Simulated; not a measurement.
# Se4Cl4Hg6, a composed functional: a self-consistent calculation at fixed positions

Program: an electronic-structure code (development build), plane waves with its own PAW datasets. The cell is a slab in vacuum. It was generated, and needn't be a real material.

## Input

Lengths are in Å, energies in eV and positions fractional. Keys for the starting density, mixing and convergence are left out.

```yaml
crystal:
  lattice:
    - [8.007921, 0.0, 0.0]
    - [-2.756314, -7.572258, 0.0]
    - [0.0, 0.0, 22.28940784]
  atoms:
    - { symbol: Se, position: [0.09872, 0.098614, 0.61710168] }
    - { symbol: Se, position: [0.853707, 0.35344, 0.44228144] }
    - { symbol: Se, position: [0.32856, 0.784728, 0.45415055] }
    - { symbol: Se, position: [0.52381, 0.571419, 0.60534653] }
    - { symbol: Cl, position: [0.83784, 0.848419, 0.46360898] }
    - { symbol: Cl, position: [0.59417, 0.090074, 0.59316971] }
    - { symbol: Cl, position: [0.33438, 0.298138, 0.45652237] }
    - { symbol: Cl, position: [0.055542, 0.578158, 0.60744885] }
    - { symbol: Hg, position: [0.229036, 0.927289, 0.54680608] }
    - { symbol: Hg, position: [0.667865, 0.480768, 0.51432204] }
    - { symbol: Hg, position: [0.798509, 0.850125, 0.61865295] }
    - { symbol: Hg, position: [0.600682, 0.053577, 0.44023141] }
    - { symbol: Hg, position: [0.008541, 0.256506, 0.53386435] }
    - { symbol: Hg, position: [0.146398, 0.890638, 0.38134705] }
kpoints:
  mp_grid: { grid: [3, 3, 1], shift: [0.0, 0.0, 0.0] }
magnetization:
  spin_polarized: false
scf:
  occupations: { method: fermi_dirac, width: 0.1165 }
  lower_state_search: "off"
hamiltonian:
  pseudopotentials: { kind: paw }
  xc: { exchange: r2scan, correlation: pbe }
efield:
  axis: 3
  dipole_correction: true
basis:
  ecutwfc: 500
```

## Result

- Free energy: -109205.3387 eV per cell, -7800.3813 eV per atom (its zero depends on the PAW datasets)
- Energy extrapolated to zero smearing: -109205.2275 eV per cell
- Valence electrons: 212
- k-points at the start of the run: 5
- Spin: not polarised

Electrons near each atom are the smooth valence density's integral over a sphere (radii in Å: Se 1.40, Cl 1.28, Hg 1.40). The spheres may overlap, only waves up to 11 Å⁻¹ are summed, and the values aren't ionic charges.

| Atom | Electrons |
|---|---|
| Se 1 | 15.05 |
| Se 2 | 14.98 |
| Se 3 | 14.99 |
| Se 4 | 14.85 |
| Cl 5 | 6.18 |
| Cl 6 | 6.17 |
| Cl 7 | 6.18 |
| Cl 8 | 6.15 |
| Hg 9 | 18.46 |
| Hg 10 | 18.47 |
| Hg 11 | 18.50 |
| Hg 12 | 18.51 |
| Hg 13 | 18.47 |
| Hg 14 | 18.44 |

Long-wave Fourier components of the smooth valence density, as its integral over the cell times exp(-iG·r), in electrons:

| h k l | d, Å | Re | Im |
|---|---|---|---|
| 0 0 1 | 22.289 | -184 | 19.5 |
| 0 0 2 | 11.145 | 115 | -27.0 |
| 0 1 0 | 7.572 | 33.9 | 6.96 |
| 1 0 0 | 7.525 | 13.5 | 4.11 |
| 0 0 3 | 7.430 | -36.2 | 17.6 |
| 0 1 1 | 7.170 | -27.2 | -5.86 |
| 0 1 -1 | 7.170 | -24.4 | 2.76 |
| 1 0 1 | 7.130 | -18.5 | -0.64 |
| 1 0 -1 | 7.130 | 0.58 | -8.90 |
| 1 -1 0 | 6.580 | 0.31 | -15.9 |
| 1 -1 1 | 6.311 | -6.86 | 47.4 |
| 1 -1 -1 | 6.311 | 18.2 | -20.6 |
| 0 1 2 | 6.263 | 8.06 | -3.96 |
| 0 1 -2 | 6.263 | 3.87 | -18.3 |

This state isn't known to be the ground state.
